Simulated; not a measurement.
# Th2Si2O8, a composed functional: a self-consistent calculation at fixed positions

Program: an electronic-structure code (development build), plane waves with its own PAW datasets. The cell matches entry 9000081 of the Crystallography Open Database, at 1.008 times its volume per atom.

## Input

Lengths are in Å, energies in eV and positions fractional. Keys for the starting density, mixing and convergence are left out.

```yaml
crystal:
  lattice:
    - [-3.58018009, 3.58018009, 3.17163252]
    - [3.58018009, -3.58018009, 3.17163252]
    - [3.58018009, 3.58018009, -3.17163252]
  atoms:
    - { symbol: Th, position: [0.0, 0.0, 0.0] }
    - { symbol: Th, position: [0.75, 0.25, 0.5] }
    - { symbol: Si, position: [0.5, 0.5, 0.0] }
    - { symbol: Si, position: [0.25, 0.75, 0.5] }
    - { symbol: O, position: [0.513, 0.347, 0.166] }
    - { symbol: O, position: [0.097, 0.431, 0.334] }
    - { symbol: O, position: [0.181, 0.347, 0.834] }
    - { symbol: O, position: [0.097, 0.763, 0.666] }
    - { symbol: O, position: [0.237, 0.903, 0.334] }
    - { symbol: O, position: [0.653, 0.487, 0.834] }
    - { symbol: O, position: [0.569, 0.903, 0.666] }
    - { symbol: O, position: [0.653, 0.819, 0.166] }
kpoints:
  mp_grid: { grid: [4, 4, 4], shift: [0.5, 0.5, 0.5] }
magnetization:
  spin_polarized: false
scf:
  occupations: { method: methfessel_paxton, width: 0.0342 }
  lower_state_search: "off"
hamiltonian:
  pseudopotentials: { kind: paw }
  xc: { exchange: { rpbe: 0.56, slater: 0.44 }, correlation: pbe }
basis:
  ecutwfc: 420
```

## Result

- Free energy: -31808.9383 eV per cell, -2650.7449 eV per atom (its zero depends on the PAW datasets)
- Energy extrapolated to zero smearing: -31808.9383 eV per cell
- Valence electrons: 80
- k-points at the start of the run: 11
- Spin: not polarised

Electrons near each atom are the smooth valence density's integral over a sphere (radii in Å: Th 1.40, Si 1.40, O 0.95). The spheres may overlap, only waves up to 11 Å⁻¹ are summed, and the values aren't ionic charges.

| Atom | Electrons |
|---|---|
| Th 1 | 8.45 |
| Th 2 | 8.45 |
| Si 3 | 9.18 |
| Si 4 | 9.18 |
| O 5 | 5.89 |
| O 6 | 5.89 |
| O 7 | 5.89 |
| O 8 | 5.89 |
| O 9 | 5.89 |
| O 10 | 5.89 |
| O 11 | 5.89 |
| O 12 | 5.89 |

Long-wave Fourier components of the smooth valence density, as its integral over the cell times exp(-iG·r), in electrons:

| h k l | d, Å | Re | Im |
|---|---|---|---|
| 1 -1 1 | 3.580 | 23.3 | 0.00 |
| 1 -1 -1 | 3.580 | 23.3 | 0.00 |
| 0 1 1 | 2.859 | -4.56 | -4.56 |
| 0 1 -2 | 2.859 | -4.56 | 4.56 |
| 1 0 1 | 2.859 | -4.56 | 4.56 |
| 1 0 -2 | 2.859 | -4.56 | -4.56 |
| 1 -2 1 | 2.859 | -4.56 | -4.56 |
| 2 -1 0 | 2.859 | -4.56 | 4.56 |
| 1 -2 0 | 2.859 | -4.56 | 4.56 |
| 2 -1 -1 | 2.859 | -4.56 | -4.56 |
| 0 2 -1 | 2.688 | 1.45 | 0.00 |
| 1 1 0 | 2.688 | 1.45 | 0.00 |
| 1 1 -2 | 2.688 | 1.45 | 0.00 |
| 2 0 -1 | 2.688 | 1.45 | 0.00 |

This state isn't known to be the ground state.
